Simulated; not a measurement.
# Er2Rh2, PBE: a self-consistent calculation at fixed positions

Program: an electronic-structure code (development build), plane waves with its own PAW datasets. The cell matches entry 1524190 of the Crystallography Open Database, at 1.042 times its volume per atom.

## Input

Lengths are in Å, energies in eV and positions fractional. Keys for the starting density, mixing and convergence are left out.

```yaml
crystal:
  lattice:
    - [3.40709763, 3.40709763, 0.0]
    - [3.40709763, -3.40709763, 0.0]
    - [0.0, 0.0, 3.40709763]
  atoms:
    - { symbol: Er, position: [0.0, 0.0, 0.0] }
    - { symbol: Er, position: [0.5, 0.5, 0.0] }
    - { symbol: Rh, position: [0.0, 0.5, 0.5] }
    - { symbol: Rh, position: [0.5, 0.0, 0.5] }
kpoints:
  mp_grid: { grid: [4, 4, 5], shift: [0.5, 0.5, 0.5] }
magnetization:
  spin_polarized: true
scf:
  occupations: { method: fermi_dirac, width: 0.0274 }
hamiltonian:
  pseudopotentials: { kind: paw }
  xc: pbe
basis:
  ecutwfc: 420
```

## Result

- Free energy: -36983.0221 eV per cell, -9245.7555 eV per atom (its zero depends on the PAW datasets)
- Energy extrapolated to zero smearing: -36983.0112 eV per cell
- Valence electrons: 78
- k-points at the start of the run: 40 (the crystal's symmetry wasn't imposed)
- Spin: collinear
- Total spin moment of the cell: about 5.3 μB

Electrons near each atom are the smooth valence density's integral over a sphere (radii in Å: Er 1.40, Rh 1.40). The spheres may overlap, only waves up to 11 Å⁻¹ are summed, and the values aren't ionic charges. The spin moments are the program's own, from other spheres that don't overlap.

| Atom | Electrons | Spin moment, μB |
|---|---|---|
| Er 1 | 20.06 | 2.66 |
| Er 2 | 20.06 | 2.66 |
| Rh 3 | 16.21 | 0.01 |
| Rh 4 | 16.21 | 0.01 |

Long-wave Fourier components of the smooth valence density, as its integral over the cell times exp(-iG·r), in electrons:

| h k l | d, Å | Re | Im |
|---|---|---|---|
| 1 1 0 | 3.407 | 7.55 | 0.00 |
| 0 0 1 | 3.407 | 7.56 | 0.00 |
| 1 -1 0 | 3.407 | 7.55 | 0.00 |
| 0 2 0 | 2.409 | 41.6 | 0.00 |
| 1 1 1 | 2.409 | 41.7 | 0.00 |
| 1 1 -1 | 2.409 | 41.7 | 0.00 |
| 1 -1 1 | 2.409 | 41.7 | 0.00 |
| 1 -1 -1 | 2.409 | 41.7 | 0.00 |
| 2 0 0 | 2.409 | 41.6 | 0.00 |
| 0 2 1 | 1.967 | 7.09 | 0.00 |
| 0 2 -1 | 1.967 | 7.09 | 0.00 |
| 2 0 1 | 1.967 | 7.09 | 0.00 |
| 2 0 -1 | 1.967 | 7.09 | 0.00 |
| 2 2 0 | 1.704 | 26.4 | 0.00 |

This state isn't known to be the ground state. An open f shell has many self-consistent states, and a run often ends in a higher one.
